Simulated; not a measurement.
# CaF6Ti, PBE +U: a self-consistent calculation at fixed positions

Program: an electronic-structure code (development build), plane waves with its own PAW datasets. The cell is strained, with displaced atoms. It was generated, and needn't be a real material.

## Input

Lengths are in Å, energies in eV and positions fractional. Keys for the starting density, mixing and convergence are left out.

```yaml
crystal:
  lattice:
    - [2.94777, 1.700306, 4.813635]
    - [-2.950974, 1.703304, 4.814536]
    - [-2.946775, -5.109097, 0.002279]
  atoms:
    - { symbol: Ca, position: [0.00778, 0.493348, 0.505488] }
    - { symbol: F, position: [0.465995, 0.723214, 0.231124] }
    - { symbol: F, position: [0.950017, 0.231558, 0.715054] }
    - { symbol: F, position: [0.958527, 0.231245, 0.235358] }
    - { symbol: F, position: [0.534202, 0.279314, 0.766112] }
    - { symbol: F, position: [0.041628, 0.767344, 0.767829] }
    - { symbol: F, position: [0.035766, 0.77061, 0.274987] }
    - { symbol: Ti, position: [0.010209, 0.995935, 0.006127] }
kpoints:
  mp_grid: { grid: [4, 4, 4], shift: [0.0, 0.0, 0.0] }
magnetization:
  spin_polarized: true
scf:
  occupations: { method: fermi_dirac }
hamiltonian:
  pseudopotentials: { kind: paw }
  xc: pbe
  hubbard:
    projectors: all-electron-ortho-atomic
    sites: [{ species: Ti, l: d, u_eff: 5.58 }]
basis:
  ecutwfc: 420
```

## Result

- Free energy: -9173.9531 eV per cell, -1146.7441 eV per atom (its zero depends on the PAW datasets)
- Energy extrapolated to zero smearing: -9173.9531 eV per cell
- Valence electrons: 64
- k-points at the start of the run: 36
- Spin: collinear, with every site's spin moment under 0.01 μB

Electrons near each atom are the smooth valence density's integral over a sphere (radii in Å: Ca 1.40, F 0.96, Ti 1.40). The spheres may overlap, only waves up to 11 Å⁻¹ are summed, and the values aren't ionic charges.

| Atom | Electrons |
|---|---|
| Ca 1 | 8.58 |
| F 2 | 6.72 |
| F 3 | 6.72 |
| F 4 | 6.72 |
| F 5 | 6.71 |
| F 6 | 6.72 |
| F 7 | 6.72 |
| Ti 8 | 11.31 |

Eigenvalues of the Hubbard occupation matrices (spin up; spin down):

- Ti 8 3d: 0.12 0.13 0.13 0.25 0.25; 0.12 0.13 0.13 0.25 0.25

Long-wave Fourier components of the smooth valence density, as its integral over the cell times exp(-iG·r), in electrons:

| h k l | d, Å | Re | Im |
|---|---|---|---|
| 0 0 1 | 4.819 | 1.85 | -0.13 |
| 0 1 0 | 4.818 | 2.33 | -0.09 |
| 1 1 0 | 4.815 | 16.3 | -0.10 |
| 1 0 -1 | 4.814 | 1.89 | -0.12 |
| 1 0 0 | 4.172 | 27.3 | -0.33 |
| 0 1 1 | 4.171 | 27.1 | 0.31 |
| 1 1 -1 | 4.170 | 27.2 | 0.07 |
| 0 1 -1 | 2.952 | 1.45 | 1.64 |
| 1 1 1 | 2.950 | 2.26 | -0.07 |
| 1 -1 -1 | 2.949 | 1.44 | -0.50 |
| 1 2 0 | 2.949 | 2.51 | -0.42 |
| 1 0 -2 | 2.949 | 1.50 | -0.01 |
| 2 1 -1 | 2.947 | 2.52 | -0.76 |
| 1 0 1 | 2.517 | -2.79 | -0.61 |

This state isn't known to be the ground state.
